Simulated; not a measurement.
# PClSe2, PBE: a self-consistent calculation at fixed positions

Program: an electronic-structure code (development build), plane waves with its own PAW datasets. The cell is a known structure type with other elements put in, then strained and with its atoms displaced. It was generated, and needn't be a real material.

## Input

Lengths are in Å, energies in eV and positions fractional. Keys for the starting density, mixing and convergence are left out.

```yaml
crystal:
  lattice:
    - [2.160685, 3.88079, 0.006132]
    - [-2.252086, 3.93356, -0.00261]
    - [-2.207328, 1.332098, 7.11821]
  atoms:
    - { symbol: P, position: [0.463134, 0.078895, 0.439925] }
    - { symbol: Cl, position: [0.049543, 0.891181, 0.950462] }
    - { symbol: Se, position: [0.184502, 0.560638, 0.728968] }
    - { symbol: Se, position: [0.850414, 0.453504, 0.28435] }
kpoints:
  mp_grid: { grid: [5, 5, 3], shift: [0.0, 0.5, 0.5] }
magnetization:
  spin_polarized: false
scf:
  occupations: { method: fermi_dirac }
  lower_state_search: "off"
hamiltonian:
  pseudopotentials: { kind: paw }
  xc: pbe
basis:
  ecutwfc: 420
```

## Result

- Free energy: -12771.1942 eV per cell, -3192.7986 eV per atom (its zero depends on the PAW datasets)
- Energy extrapolated to zero smearing: -12771.1284 eV per cell
- Valence electrons: 44
- k-points at the start of the run: 38
- Spin: not polarised

Electrons near each atom are the smooth valence density's integral over a sphere (radii in Å: P 1.39, Cl 1.28, Se 1.40). The spheres may overlap, only waves up to 11 Å⁻¹ are summed, and the values aren't ionic charges.

| Atom | Electrons |
|---|---|
| P 1 | 3.89 |
| Cl 2 | 6.04 |
| Se 3 | 14.56 |
| Se 4 | 14.69 |

Long-wave Fourier components of the smooth valence density, as its integral over the cell times exp(-iG·r), in electrons:

| h k l | d, Å | Re | Im |
|---|---|---|---|
| 0 0 1 | 7.122 | -2.99 | 0.64 |
| 1 1 0 | 3.842 | -2.69 | 2.93 |
| 0 1 1 | 3.817 | -3.99 | 4.44 |
| 1 0 0 | 3.747 | 13.9 | -3.13 |
| 1 1 1 | 3.670 | -16.5 | 7.48 |
| 0 1 0 | 3.651 | -17.3 | 2.63 |
| 1 0 -1 | 3.579 | -16.7 | -1.27 |
| 0 0 2 | 3.561 | -17.2 | 5.91 |
| 1 1 -1 | 3.152 | 27.0 | -3.35 |
| 0 1 2 | 3.135 | 24.8 | 1.24 |
| 1 0 1 | 3.104 | 21.6 | -1.65 |
| 1 1 2 | 2.885 | 10.9 | -0.51 |
| 0 1 -1 | 2.877 | 12.3 | 2.20 |
| 1 0 -2 | 2.836 | -2.94 | -1.79 |

This state isn't known to be the ground state.
